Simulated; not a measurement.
# O4F4Sb4, a composed functional: a self-consistent calculation at fixed positions

Program: an electronic-structure code (development build), plane waves with its own PAW datasets. The cell is strained, with displaced atoms. It was generated, and needn't be a real material.

## Input

Lengths are in Å, energies in eV and positions fractional. Keys for the starting density, mixing and convergence are left out.

```yaml
crystal:
  lattice:
    - [8.930875, -7.6e-05, 3.0e-05]
    - [-3.5e-05, 4.125754, -1.8e-05]
    - [1.9e-05, -2.4e-05, 5.5188]
  atoms:
    - { symbol: O, position: [0.056422, 0.765438, 0.083024] }
    - { symbol: O, position: [0.445707, 0.243679, 0.580378] }
    - { symbol: O, position: [0.556487, 0.749606, 0.40924] }
    - { symbol: O, position: [0.952144, 0.250573, 0.907619] }
    - { symbol: F, position: [0.265798, 0.252389, 0.049911] }
    - { symbol: F, position: [0.240099, 0.740775, 0.551735] }
    - { symbol: F, position: [0.766562, 0.251831, 0.455434] }
    - { symbol: F, position: [0.733343, 0.75431, 0.944804] }
    - { symbol: Sb, position: [0.069865, 0.251359, 0.212791] }
    - { symbol: Sb, position: [0.429859, 0.7515, 0.713436] }
    - { symbol: Sb, position: [0.568309, 0.253874, 0.277041] }
    - { symbol: Sb, position: [0.924139, 0.759345, 0.788005] }
kpoints:
  mp_grid: { grid: [2, 4, 3], shift: [0.5, 0.5, 0.5] }
magnetization:
  spin_polarized: false
scf:
  occupations: { method: fermi_dirac }
  lower_state_search: "off"
hamiltonian:
  pseudopotentials: { kind: paw }
  xc: { exchange: r2scan, correlation: pbesol }
basis:
  ecutwfc: 500
```

## Result

- Free energy: -31559.5013 eV per cell, -2629.9584 eV per atom (its zero depends on the PAW datasets)
- Energy extrapolated to zero smearing: -31559.5013 eV per cell
- Valence electrons: 112
- k-points at the start of the run: 12
- Spin: not polarised

Electrons near each atom are the smooth valence density's integral over a sphere (radii in Å: O 0.95, F 0.96, Sb 1.40). The spheres may overlap, only waves up to 11 Å⁻¹ are summed, and the values aren't ionic charges.

| Atom | Electrons |
|---|---|
| O 1 | 5.79 |
| O 2 | 5.78 |
| O 3 | 5.77 |
| O 4 | 5.80 |
| F 5 | 6.76 |
| F 6 | 6.78 |
| F 7 | 6.74 |
| F 8 | 6.78 |
| Sb 9 | 13.20 |
| Sb 10 | 13.21 |
| Sb 11 | 13.10 |
| Sb 12 | 13.25 |

Long-wave Fourier components of the smooth valence density, as its integral over the cell times exp(-iG·r), in electrons:

| h k l | d, Å | Re | Im |
|---|---|---|---|
| 1 0 0 | 8.931 | -0.44 | 0.07 |
| 0 0 1 | 5.519 | 0.64 | 0.31 |
| 1 0 1 | 4.695 | 23.2 | 0.42 |
| 1 0 -1 | 4.695 | 24.5 | -0.52 |
| 2 0 0 | 4.465 | 20.0 | 0.55 |
| 0 1 0 | 4.126 | 0.69 | -0.05 |
| 1 -1 0 | 3.745 | 1.41 | 0.97 |
| 1 1 0 | 3.745 | 0.21 | -0.06 |
| 2 0 1 | 3.471 | -33.8 | -2.36 |
| 2 0 -1 | 3.471 | 35.1 | -0.29 |
| 0 1 -1 | 3.304 | 34.7 | -0.97 |
| 0 1 1 | 3.304 | -33.1 | 0.57 |
| 1 -1 1 | 3.099 | 18.6 | -0.55 |
| 1 -1 -1 | 3.099 | 20.5 | -0.62 |

This state isn't known to be the ground state.
